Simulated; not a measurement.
# Sm2Be2H6, r2SCAN: a self-consistent calculation at fixed positions

Program: an electronic-structure code (development build), plane waves with its own PAW datasets. The cell is a known structure type with other elements put in, at an estimated volume. It was generated, and needn't be a real material.

## Input

Lengths are in Å, energies in eV and positions fractional. Keys for the starting density, mixing and convergence are left out.

```yaml
crystal:
  lattice:
    - [3.41496887, 0.0, 0.0]
    - [0.0, 3.41496887, 0.0]
    - [0.0, 0.0, 6.82993775]
  atoms:
    - { symbol: Sm, position: [0.5, 0.5, 0.25] }
    - { symbol: Sm, position: [0.5, 0.5, 0.75] }
    - { symbol: Be, position: [0.0, 0.0, 0.0] }
    - { symbol: Be, position: [0.0, 0.0, 0.5] }
    - { symbol: H, position: [0.0, 0.0, 0.25] }
    - { symbol: H, position: [0.0, 0.0, 0.75] }
    - { symbol: H, position: [0.5, 0.0, 0.0] }
    - { symbol: H, position: [0.5, 0.0, 0.5] }
    - { symbol: H, position: [0.0, 0.5, 0.0] }
    - { symbol: H, position: [0.0, 0.5, 0.5] }
kpoints:
  mp_grid: { grid: [5, 5, 3], shift: [0.0, 0.0, 0.0] }
magnetization:
  spin_polarized: true
scf:
  occupations: { method: fermi_dirac }
hamiltonian:
  pseudopotentials: { kind: paw }
  xc: r2scan
basis:
  ecutwfc: 500
```

## Result

- Free energy: -16800.6082 eV per cell, -1680.0608 eV per atom (its zero depends on the PAW datasets)
- Energy extrapolated to zero smearing: -16800.5394 eV per cell
- Valence electrons: 42
- k-points at the start of the run: 12
- Spin: collinear
- Total spin moment of the cell: about 13.6 μB

Electrons near each atom are the smooth valence density's integral over a sphere (radii in Å: Sm 1.40, Be 1.31, H 0.66). The spheres may overlap, only waves up to 11 Å⁻¹ are summed, and the values aren't ionic charges. The spin moments are the program's own, from other spheres that don't overlap.

| Atom | Electrons | Spin moment, μB |
|---|---|---|
| Sm 1 | 14.04 | 5.62 |
| Sm 2 | 14.04 | 5.62 |
| Be 3 | 2.27 | 0.10 |
| Be 4 | 2.27 | 0.10 |
| H 5 | 0.70 | -0.01 |
| H 6 | 0.70 | -0.01 |
| H 7 | 0.70 | -0.01 |
| H 8 | 0.70 | -0.01 |
| H 9 | 0.70 | -0.01 |
| H 10 | 0.70 | -0.01 |

Long-wave Fourier components of the smooth valence density, as its integral over the cell times exp(-iG·r), in electrons:

| h k l | d, Å | Re | Im |
|---|---|---|---|
| 0 0 2 | 3.415 | -16.7 | 0.00 |
| 0 1 0 | 3.415 | -16.7 | 0.00 |
| 1 0 0 | 3.415 | -16.7 | 0.00 |
| 0 1 2 | 2.415 | 13.1 | 0.00 |
| 0 1 -2 | 2.415 | 13.1 | 0.00 |
| 1 0 2 | 2.415 | 13.1 | 0.00 |
| 1 0 -2 | 2.415 | 13.1 | 0.00 |
| 1 1 0 | 2.415 | 13.1 | 0.00 |
| 1 -1 0 | 2.415 | 13.1 | 0.00 |
| 1 1 2 | 1.972 | -12.7 | 0.00 |
| 1 1 -2 | 1.972 | -12.7 | 0.00 |
| 1 -1 2 | 1.972 | -12.7 | 0.00 |
| 1 -1 -2 | 1.972 | -12.7 | 0.00 |
| 0 0 4 | 1.708 | 9.54 | 0.00 |

This state isn't known to be the ground state. An open f shell has many self-consistent states, and a run often ends in a higher one.
